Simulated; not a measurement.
# Y3Ag3Mg3, PBE with spin-orbit coupling: a self-consistent calculation at fixed positions

Program: an electronic-structure code (development build), plane waves with its own PAW datasets. The cell matches entry 1509459 of the Crystallography Open Database, at 0.985 times its volume per atom.

## Input

Lengths are in Å, energies in eV and positions fractional. Keys for the starting density, mixing and convergence are left out.

```yaml
crystal:
  lattice:
    - [3.811202, 6.601194, 0.0]
    - [-3.811202, 6.601194, 0.0]
    - [0.0, 0.0, 4.117153]
  atoms:
    - { symbol: "Y", position: [0.595, 0.405, 0.5] }
    - { symbol: "Y", position: [0.405, 0.0, 0.5] }
    - { symbol: "Y", position: [0.0, 0.595, 0.5] }
    - { symbol: Ag, position: [0.3333, 0.3334, 0.0] }
    - { symbol: Ag, position: [0.6667, 0.6666, 0.0] }
    - { symbol: Ag, position: [0.0, 0.0, 0.5] }
    - { symbol: Mg, position: [0.25, 0.75, 0.0] }
    - { symbol: Mg, position: [0.75, 0.0, 0.0] }
    - { symbol: Mg, position: [0.0, 0.25, 0.0] }
kpoints:
  mp_grid: { grid: [3, 3, 5], shift: [0.0, 0.0, 0.5] }
magnetization:
  noncollinear: true
  spin_orbit: true
scf:
  occupations: { method: fermi_dirac }
hamiltonian:
  pseudopotentials: { kind: paw_fr }
  xc: pbe
basis:
  ecutwfc: 420
```

## Result

- Free energy: -40101.2343 eV per cell, -4455.6927 eV per atom (its zero depends on the PAW datasets)
- Energy extrapolated to zero smearing: -40101.1068 eV per cell
- Valence electrons: 120
- k-points at the start of the run: 12
- Spin: spinor wavefunctions, with every site's spin moment under 0.01 μB

Electrons near each atom are the smooth valence density's integral over a sphere (radii in Å: Y 1.40, Ag 1.40, Mg 1.40). The spheres may overlap, only waves up to 11 Å⁻¹ are summed, and the values aren't ionic charges.

| Atom | Electrons |
|---|---|
| Y 1 | 8.79 |
| Y 2 | 8.79 |
| Y 3 | 8.79 |
| Ag 4 | 18.17 |
| Ag 5 | 18.17 |
| Ag 6 | 18.21 |
| Mg 7 | 9.01 |
| Mg 8 | 9.02 |
| Mg 9 | 9.01 |

Long-wave Fourier components of the smooth valence density, as its integral over the cell times exp(-iG·r), in electrons:

| h k l | d, Å | Re | Im |
|---|---|---|---|
| 0 1 0 | 6.601 | 3.11 | 0.00 |
| 1 0 0 | 6.601 | 3.13 | 0.00 |
| 1 1 0 | 6.601 | 3.13 | 0.00 |
| 0 0 1 | 4.117 | 18.3 | 0.00 |
| 1 2 0 | 3.811 | 27.4 | 2.16 |
| 1 -1 0 | 3.811 | 27.4 | 2.16 |
| 2 1 0 | 3.811 | 27.4 | -2.16 |
| 0 1 1 | 3.493 | -16.3 | 0.00 |
| 0 1 -1 | 3.493 | -16.3 | 0.00 |
| 1 0 1 | 3.493 | -16.3 | 0.00 |
| 1 0 -1 | 3.493 | -16.3 | 0.00 |
| 1 1 1 | 3.493 | -16.3 | 0.00 |
| 1 1 -1 | 3.493 | -16.3 | 0.00 |
| 0 2 0 | 3.301 | 2.58 | 0.00 |

This state isn't known to be the ground state.
